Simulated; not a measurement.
# Ba3Cd2Sb4, PBE: a self-consistent calculation at fixed positions

Program: an electronic-structure code (development build), plane waves with its own PAW datasets. The cell matches entry 4306710 of the Crystallography Open Database, at 0.990 times its volume per atom.

## Input

Lengths are in Å, energies in eV and positions fractional. Keys for the starting density, mixing and convergence are left out.

```yaml
crystal:
  lattice:
    - [0.0, 4.850878, 0.0]
    - [8.887098, -2.425439, 0.0]
    - [2.89503, 0.0, -7.089109]
  atoms:
    - { symbol: Ba, position: [0.14194, 0.28388, 0.40969] }
    - { symbol: Ba, position: [0.85806, 0.71612, 0.59031] }
    - { symbol: Ba, position: [0.0, 0.0, 0.0] }
    - { symbol: Cd, position: [0.33167, 0.66334, 0.97174] }
    - { symbol: Cd, position: [0.66833, 0.33666, 0.02826] }
    - { symbol: Sb, position: [0.20771, 0.41542, 0.80346] }
    - { symbol: Sb, position: [0.79229, 0.58458, 0.19654] }
    - { symbol: Sb, position: [0.49775, 0.9955, 0.68486] }
    - { symbol: Sb, position: [0.50225, 0.0045, 0.31514] }
kpoints:
  mp_grid: { grid: [4, 3, 3], shift: [0.0, 0.5, 0.0] }
magnetization:
  spin_polarized: false
scf:
  occupations: { method: fermi_dirac }
  lower_state_search: "off"
hamiltonian:
  pseudopotentials: { kind: paw }
  xc: pbe
basis:
  ecutwfc: 420
```

## Result

- Free energy: -60302.5257 eV per cell, -6700.2806 eV per atom (its zero depends on the PAW datasets)
- Energy extrapolated to zero smearing: -60302.4989 eV per cell
- Valence electrons: 130
- k-points at the start of the run: 19
- Spin: not polarised

Electrons near each atom are the smooth valence density's integral over a sphere (radii in Å: Ba 1.40, Cd 1.40, Sb 1.40). The spheres may overlap, only waves up to 11 Å⁻¹ are summed, and the values aren't ionic charges.

| Atom | Electrons |
|---|---|
| Ba 1 | 7.36 |
| Ba 2 | 7.36 |
| Ba 3 | 7.40 |
| Cd 4 | 18.74 |
| Cd 5 | 18.74 |
| Sb 6 | 13.19 |
| Sb 7 | 13.19 |
| Sb 8 | 13.19 |
| Sb 9 | 13.19 |

Long-wave Fourier components of the smooth valence density, as its integral over the cell times exp(-iG·r), in electrons:

| h k l | d, Å | Re | Im |
|---|---|---|---|
| 0 1 0 | 8.227 | -10.9 | 0.00 |
| 0 0 1 | 7.089 | 29.0 | 0.00 |
| 0 1 1 | 6.787 | -27.9 | 0.00 |
| 1 0 0 | 4.653 | -20.0 | 0.00 |
| 1 -1 0 | 4.653 | -20.0 | 0.00 |
| 0 1 -1 | 4.582 | -24.2 | 0.00 |
| 0 2 1 | 4.341 | -18.4 | 0.00 |
| 0 2 0 | 4.114 | 13.7 | 0.00 |
| 1 0 1 | 4.096 | 16.1 | 0.00 |
| 1 -1 -1 | 4.096 | 16.0 | 0.00 |
| 0 1 2 | 3.822 | -4.61 | 0.00 |
| 1 0 -1 | 3.712 | -24.9 | 0.00 |
| 1 -1 1 | 3.712 | -24.9 | 0.00 |
| 1 1 0 | 3.634 | -8.63 | 0.00 |

This state isn't known to be the ground state.
